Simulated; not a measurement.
# F6AgSn, r2SCAN: a self-consistent calculation at fixed positions

Program: an electronic-structure code (development build), plane waves with its own PAW datasets. The cell is a slab in vacuum. It was generated, and needn't be a real material.

## Input

Lengths are in Å, energies in eV and positions fractional. Keys for the starting density, mixing and convergence are left out.

```yaml
crystal:
  lattice:
    - [5.304315, 0.0, 0.0]
    - [-2.575891, 4.684303, 0.0]
    - [0.0, 0.0, 20.5881979]
  atoms:
    - { symbol: F, position: [0.090273, 0.382379, 0.52505925] }
    - { symbol: F, position: [0.701633, 0.928694, 0.41285789] }
    - { symbol: F, position: [0.408929, 0.948224, 0.51976115] }
    - { symbol: F, position: [0.363958, 0.33227, 0.41636333] }
    - { symbol: F, position: [0.694626, 0.618709, 0.5329509] }
    - { symbol: F, position: [0.082842, 0.670359, 0.41344223] }
    - { symbol: Ag, position: [0.755241, 0.343016, 0.58714211] }
    - { symbol: Sn, position: [0.400016, 0.63879, 0.46756756] }
kpoints:
  mp_grid: { grid: [4, 4, 1], shift: [0.0, 0.5, 0.0] }
magnetization:
  spin_polarized: false
scf:
  occupations: { method: fermi_dirac }
  lower_state_search: "off"
hamiltonian:
  pseudopotentials: { kind: paw }
  xc: r2scan
efield:
  axis: 3
  dipole_correction: true
basis:
  ecutwfc: 500
```

## Result

- Free energy: -18496.9241 eV per cell, -2312.1155 eV per atom (its zero depends on the PAW datasets)
- Energy extrapolated to zero smearing: -18496.7821 eV per cell
- Valence electrons: 75
- k-points at the start of the run: 8
- Spin: not polarised

Electrons near each atom are the smooth valence density's integral over a sphere (radii in Å: F 0.96, Ag 1.40, Sn 1.40). The spheres may overlap, only waves up to 11 Å⁻¹ are summed, and the values aren't ionic charges.

| Atom | Electrons |
|---|---|
| F 1 | 6.77 |
| F 2 | 6.63 |
| F 3 | 6.74 |
| F 4 | 6.69 |
| F 5 | 6.75 |
| F 6 | 6.56 |
| Ag 7 | 17.91 |
| Sn 8 | 12.84 |

Long-wave Fourier components of the smooth valence density, as its integral over the cell times exp(-iG·r), in electrons:

| h k l | d, Å | Re | Im |
|---|---|---|---|
| 0 0 1 | 20.588 | -68.1 | -0.55 |
| 0 0 2 | 10.294 | 49.6 | 0.76 |
| 0 0 3 | 6.863 | -25.5 | -0.33 |
| 0 0 4 | 5.147 | 2.78 | -0.94 |
| 0 1 0 | 4.684 | -19.1 | -0.20 |
| 1 0 0 | 4.648 | -10.6 | 6.70 |
| 1 -1 0 | 4.583 | -13.0 | 5.46 |
| 0 1 1 | 4.568 | 26.8 | -4.94 |
| 0 1 -1 | 4.568 | 8.07 | 2.93 |
| 1 0 1 | 4.534 | -0.06 | -2.77 |
| 1 0 -1 | 4.534 | 20.7 | -6.57 |
| 1 -1 1 | 4.474 | 18.2 | -13.8 |
| 1 -1 -1 | 4.474 | 4.20 | 1.54 |
| 0 1 2 | 4.264 | -28.7 | 10.6 |

This state isn't known to be the ground state.
